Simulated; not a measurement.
# Tm2Te2, PBE: a self-consistent calculation at fixed positions

Program: an electronic-structure code (development build), plane waves with its own PAW datasets. The cell is a known structure type with other elements put in, at an estimated volume. It was generated, and needn't be a real material.

## Input

Lengths are in Å, energies in eV and positions fractional. Keys for the starting density, mixing and convergence are left out.

```yaml
crystal:
  lattice:
    - [3.20118534, 3.20118534, 0.0]
    - [-3.20118534, 3.20118534, 0.0]
    - [0.0, 0.0, 6.40237068]
  atoms:
    - { symbol: Tm, position: [0.0, 0.0, 0.0], spin: 1.0 }
    - { symbol: Tm, position: [0.5, 0.5, 0.5], spin: 1.0 }
    - { symbol: Te, position: [0.0, 0.0, 0.5] }
    - { symbol: Te, position: [0.5, 0.5, 0.0] }
kpoints:
  mp_grid: { grid: [4, 4, 3], shift: [0.0, 0.0, 0.0] }
magnetization:
  spin_polarized: true
scf:
  occupations: { method: fermi_dirac, width: 0.0923 }
hamiltonian:
  pseudopotentials: { kind: paw }
  xc: pbe
basis:
  ecutwfc: 420
```

## Result

- Free energy: -39789.3501 eV per cell, -9947.3375 eV per atom (its zero depends on the PAW datasets)
- Energy extrapolated to zero smearing: -39789.1559 eV per cell
- Valence electrons: 78
- k-points at the start of the run: 26 (the crystal's symmetry wasn't imposed)
- Spin: collinear
- Total spin moment of the cell: about 2.2 μB

Electrons near each atom are the smooth valence density's integral over a sphere (radii in Å: Tm 1.40, Te 1.40). The spheres may overlap, only waves up to 11 Å⁻¹ are summed, and the values aren't ionic charges. The spin moments are the program's own, from other spheres that don't overlap.

| Atom | Electrons | Spin moment, μB |
|---|---|---|
| Tm 1 | 20.78 | 1.15 |
| Tm 2 | 20.78 | 1.15 |
| Te 3 | 14.26 | 0.00 |
| Te 4 | 14.26 | 0.00 |

Long-wave Fourier components of the smooth valence density, as its integral over the cell times exp(-iG·r), in electrons:

| h k l | d, Å | Re | Im |
|---|---|---|---|
| 1 0 1 | 3.696 | 12.8 | 0.00 |
| 1 0 -1 | 3.696 | 12.8 | 0.00 |
| 0 1 1 | 3.696 | 12.8 | 0.00 |
| 0 1 -1 | 3.696 | 12.8 | 0.00 |
| 1 -1 0 | 3.201 | 52.6 | 0.00 |
| 0 0 2 | 3.201 | 52.6 | 0.00 |
| 1 1 0 | 3.201 | 52.6 | 0.00 |
| 2 0 0 | 2.264 | 40.1 | 0.00 |
| 0 2 0 | 2.264 | 40.1 | 0.00 |
| 1 1 2 | 2.264 | 40.1 | 0.00 |
| 1 1 -2 | 2.264 | 40.1 | 0.00 |
| 1 -1 2 | 2.264 | 40.1 | 0.00 |
| 1 -1 -2 | 2.264 | 40.1 | 0.00 |
| 1 -2 1 | 1.930 | 11.4 | 0.00 |

This state isn't known to be the ground state. An open f shell has many self-consistent states, and a run often ends in a higher one.
